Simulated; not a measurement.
# Ba2MnSe2O6, RPBE: a self-consistent calculation at fixed positions

Program: an electronic-structure code (development build), plane waves with its own PAW datasets. The cell is a known structure type with other elements put in, at an estimated volume. It was generated, and needn't be a real material.

## Input

Lengths are in Å, energies in eV and positions fractional. Keys for the starting density, mixing and convergence are left out.

```yaml
crystal:
  lattice:
    - [2.839386, 4.917958, 0.0]
    - [-2.839386, 4.917958, 0.0]
    - [0.0, -3.278638, 6.292999]
  atoms:
    - { symbol: Ba, position: [0.19504, 0.19504, 0.58512] }
    - { symbol: Ba, position: [0.80496, 0.80496, 0.41488] }
    - { symbol: Mn, position: [0.0, 0.0, 0.0] }
    - { symbol: Se, position: [0.62803, 0.62803, 0.88409] }
    - { symbol: Se, position: [0.37197, 0.37197, 0.11591] }
    - { symbol: O, position: [0.74849, 0.27419, 0.77117] }
    - { symbol: O, position: [0.74849, 0.74849, 0.77117] }
    - { symbol: O, position: [0.27419, 0.74849, 0.77117] }
    - { symbol: O, position: [0.25151, 0.72581, 0.22883] }
    - { symbol: O, position: [0.72581, 0.25151, 0.22883] }
    - { symbol: O, position: [0.25151, 0.25151, 0.22883] }
kpoints:
  mp_grid: { grid: [4, 4, 3], shift: [0.0, 0.0, 0.5] }
magnetization:
  spin_polarized: false
scf:
  occupations: { method: fermi_dirac }
  lower_state_search: "off"
hamiltonian:
  pseudopotentials: { kind: paw }
  xc: rpbe
basis:
  ecutwfc: 420
```

## Result

- Free energy: -30183.5952 eV per cell, -2743.9632 eV per atom (its zero depends on the PAW datasets)
- Energy extrapolated to zero smearing: -30183.4848 eV per cell
- Valence electrons: 103
- k-points at the start of the run: 17
- Spin: not polarised

Electrons near each atom are the smooth valence density's integral over a sphere (radii in Å: Ba 1.40, Mn 1.40, Se 1.40, O 0.95). The spheres may overlap, only waves up to 11 Å⁻¹ are summed, and the values aren't ionic charges.

| Atom | Electrons |
|---|---|
| Ba 1 | 7.41 |
| Ba 2 | 7.41 |
| Mn 3 | 14.21 |
| Se 4 | 16.83 |
| Se 5 | 16.83 |
| O 6 | 5.75 |
| O 7 | 5.75 |
| O 8 | 5.75 |
| O 9 | 5.75 |
| O 10 | 5.75 |
| O 11 | 5.75 |

Long-wave Fourier components of the smooth valence density, as its integral over the cell times exp(-iG·r), in electrons:

| h k l | d, Å | Re | Im |
|---|---|---|---|
| 0 0 1 | 6.293 | 26.7 | 0.00 |
| 1 1 -1 | 4.759 | -3.19 | 0.00 |
| 0 1 0 | 4.759 | -3.19 | 0.00 |
| 1 0 0 | 4.759 | -3.19 | 0.00 |
| 0 1 -1 | 4.362 | 12.9 | 0.00 |
| 1 0 -1 | 4.362 | 12.9 | 0.00 |
| 1 1 0 | 4.362 | 12.9 | 0.00 |
| 1 1 -2 | 3.405 | -19.8 | 0.00 |
| 0 1 1 | 3.405 | -19.8 | 0.00 |
| 1 0 1 | 3.405 | -19.8 | 0.00 |
| 0 0 2 | 3.147 | -9.60 | 0.00 |
| 0 1 -2 | 2.995 | 34.2 | 0.00 |
| 1 0 -2 | 2.995 | 34.2 | 0.00 |
| 1 1 1 | 2.995 | 34.2 | 0.00 |

This state isn't known to be the ground state.
